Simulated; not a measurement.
# S7Lu4Cd2, a composed functional: a self-consistent calculation at fixed positions

Program: an electronic-structure code (development build), plane waves with its own PAW datasets. The cell is a crystal's, with a point defect. It was generated, and needn't be a real material.

## Input

Lengths are in Å, energies in eV and positions fractional. Keys for the starting density, mixing and convergence are left out.

```yaml
crystal:
  lattice:
    - [0.01193, 5.427961, 5.435317]
    - [5.451015, -0.000596, 5.447843]
    - [5.45538, 5.444852, -0.004961]
  atoms:
    - { symbol: S, position: [0.373649, 0.369283, 0.367922] }
    - { symbol: S, position: [0.388537, 0.845105, 0.892089] }
    - { symbol: S, position: [0.402833, 0.371694, 0.878321] }
    - { symbol: S, position: [0.863736, 0.382828, 0.883371] }
    - { symbol: S, position: [0.859717, 0.389581, 0.358849] }
    - { symbol: S, position: [0.862491, 0.859385, 0.903547] }
    - { symbol: S, position: [0.364145, 0.845391, 0.363285] }
    - { symbol: Lu, position: [0.628194, 0.61302, 0.648421] }
    - { symbol: Lu, position: [0.165878, 0.63693, 0.597243] }
    - { symbol: Lu, position: [0.61197, 0.602583, 0.152795] }
    - { symbol: Lu, position: [0.615092, 0.12387, 0.615494] }
    - { symbol: Cd, position: [0.0412, 0.995428, 0.957032] }
    - { symbol: Cd, position: [0.269826, 0.26485, 0.235631] }
kpoints:
  mp_grid: { grid: [3, 3, 3], shift: [0.5, 0.0, 0.0] }
magnetization:
  spin_polarized: false
scf:
  occupations: { method: fermi_dirac }
  lower_state_search: "off"
hamiltonian:
  pseudopotentials: { kind: paw }
  xc: { exchange: r2scan, correlation: pbesol }
basis:
  ecutwfc: 500
```

## Result

- Free energy: -81955.0708 eV per cell, -6304.2362 eV per atom (its zero depends on the PAW datasets)
- Energy extrapolated to zero smearing: -81955.0410 eV per cell
- Valence electrons: 182
- k-points at the start of the run: 14
- Spin: not polarised

Electrons near each atom are the smooth valence density's integral over a sphere (radii in Å: S 1.32, Lu 1.40, Cd 1.40). The spheres may overlap, only waves up to 11 Å⁻¹ are summed, and the values aren't ionic charges.

| Atom | Electrons |
|---|---|
| S 1 | 5.74 |
| S 2 | 5.67 |
| S 3 | 5.60 |
| S 4 | 5.49 |
| S 5 | 5.50 |
| S 6 | 5.44 |
| S 7 | 5.69 |
| Lu 8 | 22.84 |
| Lu 9 | 22.98 |
| Lu 10 | 23.04 |
| Lu 11 | 22.70 |
| Cd 12 | 18.94 |
| Cd 13 | 19.07 |

Long-wave Fourier components of the smooth valence density, as its integral over the cell times exp(-iG·r), in electrons:

| h k l | d, Å | Re | Im |
|---|---|---|---|
| 0 0 1 | 6.295 | -11.0 | 15.7 |
| 0 1 0 | 6.288 | -22.9 | 10.4 |
| 1 1 1 | 6.287 | -13.5 | -12.1 |
| 1 0 0 | 6.269 | -27.8 | 1.96 |
| 0 1 1 | 5.447 | -0.59 | 10.0 |
| 1 1 0 | 5.444 | 13.0 | -5.53 |
| 1 0 1 | 5.437 | 1.35 | 6.05 |
| 1 1 2 | 3.854 | 33.7 | 17.7 |
| 1 2 1 | 3.853 | 26.6 | -7.73 |
| 0 1 -1 | 3.853 | 33.3 | -11.3 |
| 1 0 -1 | 3.848 | 34.0 | -3.60 |
| 1 -1 0 | 3.842 | 26.9 | -5.98 |
| 2 1 1 | 3.841 | 27.0 | 8.27 |
| 1 2 2 | 3.287 | 37.9 | -29.7 |

This state isn't known to be the ground state.
